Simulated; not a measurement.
# Ni4Te4S4Cd4P6Br2, r2SCAN: a self-consistent calculation at fixed positions

Program: an electronic-structure code (development build), plane waves with its own PAW datasets. The cell is a stack of two films. It was generated, and needn't be a real material.

## Input

Lengths are in Å, energies in eV and positions fractional. Keys for the starting density, mixing and convergence are left out.

```yaml
crystal:
  lattice:
    - [6.977434, -0.039633, 0.2405]
    - [0.335787, 6.018209, -0.103483]
    - [0.467306, -0.253935, 13.003928]
  atoms:
    - { symbol: Ni, position: [0.986044, 0.966494, 0.28803] }
    - { symbol: Ni, position: [0.051752, 0.484757, 0.114663] }
    - { symbol: Ni, position: [0.538243, 0.032375, 0.09326] }
    - { symbol: Ni, position: [0.49273, 0.532382, 0.31837] }
    - { symbol: Te, position: [0.144106, 0.884853, 0.057683] }
    - { symbol: Te, position: [0.880396, 0.389948, 0.361546] }
    - { symbol: Te, position: [0.385363, 0.125021, 0.250627] }
    - { symbol: Te, position: [0.639342, 0.634237, 0.153501] }
    - { symbol: S, position: [0.395853, 0.395525, 0.048145] }
    - { symbol: S, position: [0.638094, 0.872647, 0.344034] }
    - { symbol: S, position: [0.123729, 0.589451, 0.264357] }
    - { symbol: S, position: [0.889947, 0.10061, 0.146976] }
    - { symbol: Cd, position: [0.140204, 0.869603, 0.608993] }
    - { symbol: Cd, position: [0.66732, 0.549368, 0.753985] }
    - { symbol: Cd, position: [0.089337, 0.325651, 0.863829] }
    - { symbol: Cd, position: [0.531629, 0.141623, 0.517957] }
    - { symbol: P, position: [0.824398, 0.87846, 0.735098] }
    - { symbol: P, position: [0.351358, 0.80339, 0.767479] }
    - { symbol: P, position: [0.177975, 0.686882, 0.903305] }
    - { symbol: P, position: [0.645539, 0.194808, 0.708867] }
    - { symbol: P, position: [0.379669, 0.087635, 0.855009] }
    - { symbol: P, position: [0.894513, 0.009832, 0.891552] }
    - { symbol: Br, position: [0.055, 0.375867, 0.62694] }
    - { symbol: Br, position: [0.534199, 0.647941, 0.499025] }
kpoints:
  mp_grid: { grid: [3, 3, 2], shift: [0.5, 0.5, 0.0] }
magnetization:
  spin_polarized: false
scf:
  occupations: { method: fermi_dirac, width: 0.0173 }
  lower_state_search: "off"
hamiltonian:
  pseudopotentials: { kind: paw }
  xc: r2scan
basis:
  ecutwfc: 500
```

## Result

- Free energy: -98190.8059 eV per cell, -4091.2836 eV per atom (its zero depends on the PAW datasets)
- Energy extrapolated to zero smearing: -98190.7984 eV per cell
- Valence electrons: 284
- k-points at the start of the run: 10
- Spin: not polarised

Electrons near each atom are the smooth valence density's integral over a sphere (radii in Å: Ni 1.38, Te 1.40, S 1.32, Cd 1.40, P 1.39, Br 1.40). The spheres may overlap, only waves up to 11 Å⁻¹ are summed, and the values aren't ionic charges.

| Atom | Electrons |
|---|---|
| Ni 1 | 17.54 |
| Ni 2 | 17.57 |
| Ni 3 | 17.59 |
| Ni 4 | 17.61 |
| Te 5 | 14.30 |
| Te 6 | 14.05 |
| Te 7 | 14.10 |
| Te 8 | 14.05 |
| S 9 | 5.21 |
| S 10 | 5.31 |
| S 11 | 5.43 |
| S 12 | 5.45 |
| Cd 13 | 18.58 |
| Cd 14 | 19.04 |
| Cd 15 | 19.00 |
| Cd 16 | 18.57 |
| P 17 | 4.73 |
| P 18 | 4.87 |
| P 19 | 4.86 |
| P 20 | 4.63 |
| P 21 | 4.65 |
| P 22 | 4.44 |
| Br 23 | 6.05 |
| Br 24 | 6.15 |

Long-wave Fourier components of the smooth valence density, as its integral over the cell times exp(-iG·r), in electrons:

| h k l | d, Å | Re | Im |
|---|---|---|---|
| 0 0 1 | 12.973 | 11.7 | -40.0 |
| 1 0 0 | 6.955 | -1.97 | -5.65 |
| 0 0 2 | 6.487 | -35.9 | -21.3 |
| 1 0 1 | 6.323 | 24.6 | -5.12 |
| 0 1 0 | 6.017 | 1.16 | -3.89 |
| 1 0 -1 | 5.953 | 15.6 | -27.1 |
| 0 1 -1 | 5.540 | -5.29 | 6.29 |
| 0 1 1 | 5.380 | -3.74 | -4.10 |
| 1 0 2 | 4.924 | -14.7 | -12.7 |
| 1 1 0 | 4.672 | -2.60 | -15.4 |
| 1 0 -2 | 4.581 | 3.40 | -25.4 |
| 0 1 -2 | 4.498 | -0.31 | 15.9 |
| 1 -1 0 | 4.438 | -3.58 | -21.6 |
| 1 1 1 | 4.422 | -15.1 | 0.98 |

This state isn't known to be the ground state.
